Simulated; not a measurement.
# CoCr, PBE: a self-consistent calculation at fixed positions

Program: an electronic-structure code (development build), plane waves with its own PAW datasets. The cell is a known structure type with other elements put in, at an estimated volume. It was generated, and needn't be a real material.

## Input

Lengths are in Å, energies in eV and positions fractional. Keys for the starting density, mixing and convergence are left out.

```yaml
crystal:
  lattice:
    - [3.54630941, 1.77315471, 1.77315471]
    - [1.77315471, 3.54630941, 1.77315471]
    - [1.77315471, 1.77315471, 3.54630941]
  atoms:
    - { symbol: Co, position: [0.0, 0.0, 0.0], spin: 2.95, spin_axis: [0.99565, -0.09148, 0.01773] }
    - { symbol: Cr, position: [0.5, 0.5, 0.5], spin: 2.95, spin_axis: [0.52913, 0.13077, -0.8384] }
kpoints:
  mp_grid: { grid: [8, 8, 8], shift: [0.5, 0.5, 0.5] }
magnetization:
  noncollinear: true
  spin_orbit: false
scf:
  occupations: { method: fermi_dirac }
hamiltonian:
  pseudopotentials: { kind: paw }
  xc: pbe
basis:
  ecutwfc: 420
```

## Result

The moments were held by a constraint that the input above leaves out: spin_locking {"lock_directions": true}.

- Free energy: -8503.6297 eV per cell, -4251.8148 eV per atom (its zero depends on the PAW datasets)
- Energy extrapolated to zero smearing: -8503.5823 eV per cell
- Valence electrons: 31
- k-points at the start of the run: 60
- Spin: spinor wavefunctions
- Total spin moment of the cell: about (0.4, 0.0, 0.0) μB

Electrons near each atom are the smooth valence density's integral over a sphere (radii in Å: Co 1.39, Cr 1.40). The spheres may overlap, only waves up to 11 Å⁻¹ are summed, and the values aren't ionic charges. The spin moments are the program's own, under a smooth weight round each atom that overlaps its neighbours', so an atom can show some of a neighbour's spin and they needn't add up to the total.

| Atom | Electrons | Spin moment (x, y, z), μB |
|---|---|---|
| Co 1 | 17.12 | 0.44, -0.04, 0.01 |
| Cr 2 | 14.00 | 0.00, 0.00, 0.00 |

Long-wave Fourier components of the smooth valence density, as its integral over the cell times exp(-iG·r), in electrons:

| h k l | d, Å | Re | Im |
|---|---|---|---|
| 1 1 1 | 4.095 | 3.19 | 0.00 |
| 0 1 0 | 2.139 | 3.07 | 0.00 |
| 0 0 1 | 2.139 | 3.07 | 0.00 |
| 1 0 0 | 2.139 | 3.07 | 0.00 |
| 2 2 2 | 2.047 | 16.4 | 0.00 |
| 0 1 1 | 2.047 | 16.4 | 0.00 |
| 1 1 0 | 2.047 | 16.4 | 0.00 |
| 1 0 1 | 2.047 | 16.4 | 0.00 |
| 1 2 1 | 1.773 | 14.2 | 0.00 |
| 1 1 2 | 1.773 | 14.2 | 0.00 |
| 2 1 1 | 1.773 | 14.2 | 0.00 |
| 1 2 2 | 1.627 | 2.69 | 0.00 |
| 2 2 1 | 1.627 | 2.69 | 0.00 |
| 2 1 2 | 1.627 | 2.69 | 0.00 |
